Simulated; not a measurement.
# Br2Ba2H2, PBE: a self-consistent calculation at fixed positions

Program: an electronic-structure code (development build), plane waves with its own PAW datasets. The cell is strained, with displaced atoms. It was generated, and needn't be a real material.

## Input

Lengths are in Å, energies in eV and positions fractional. Keys for the starting density, mixing and convergence are left out.

```yaml
crystal:
  lattice:
    - [4.459653, 0.005895, 0.000569]
    - [0.005895, 4.469627, -0.003399]
    - [0.000929, -0.005542, 7.301088]
  atoms:
    - { symbol: Br, position: [0.248085, 0.248504, 0.669303] }
    - { symbol: Br, position: [0.739426, 0.767767, 0.348817] }
    - { symbol: Ba, position: [0.277769, 0.222983, 0.188237] }
    - { symbol: Ba, position: [0.738734, 0.744069, 0.803282] }
    - { symbol: H, position: [0.744313, 0.23974, 0.009362] }
    - { symbol: H, position: [0.245537, 0.773638, 0.005506] }
kpoints:
  mp_grid: { grid: [4, 4, 3], shift: [0.5, 0.5, 0.0] }
magnetization:
  spin_polarized: false
scf:
  occupations: { method: fermi_dirac }
  lower_state_search: "off"
hamiltonian:
  pseudopotentials: { kind: paw }
  xc: pbe
basis:
  ecutwfc: 420
```

## Result

- Free energy: -17505.6484 eV per cell, -2917.6081 eV per atom (its zero depends on the PAW datasets)
- Energy extrapolated to zero smearing: -17505.6484 eV per cell
- Valence electrons: 36
- k-points at the start of the run: 24
- Spin: not polarised

Electrons near each atom are the smooth valence density's integral over a sphere (radii in Å: Br 1.40, Ba 1.40, H 0.66). The spheres may overlap, only waves up to 11 Å⁻¹ are summed, and the values aren't ionic charges.

| Atom | Electrons |
|---|---|
| Br 1 | 6.13 |
| Br 2 | 6.13 |
| Ba 3 | 7.38 |
| Ba 4 | 7.36 |
| H 5 | 0.65 |
| H 6 | 0.65 |

Long-wave Fourier components of the smooth valence density, as the integral over the cell of the density times exp(-iG·r), in electrons:

| h k l | d, Å | Re | Im |
|---|---|---|---|
| 0 0 1 | 7.301 | 1.24 | 0.41 |
| 0 1 0 | 4.470 | 1.56 | 0.04 |
| 1 0 0 | 4.460 | -1.69 | 0.06 |
| 0 1 -1 | 3.815 | 2.39 | 0.68 |
| 0 1 1 | 3.809 | -2.05 | -1.91 |
| 1 0 1 | 3.806 | -2.44 | 0.11 |
| 1 0 -1 | 3.805 | 1.84 | -1.35 |
| 0 0 2 | 3.651 | -8.43 | -0.15 |
| 1 1 0 | 3.161 | -12.1 | -0.32 |
| 1 -1 0 | 3.153 | 11.8 | -0.67 |
| 1 1 -1 | 2.902 | 1.75 | 0.11 |
| 1 1 1 | 2.900 | 2.74 | -0.45 |
| 1 -1 1 | 2.896 | -2.98 | -0.27 |
| 1 -1 -1 | 2.893 | -1.57 | -1.27 |

This state isn't known to be the ground state.
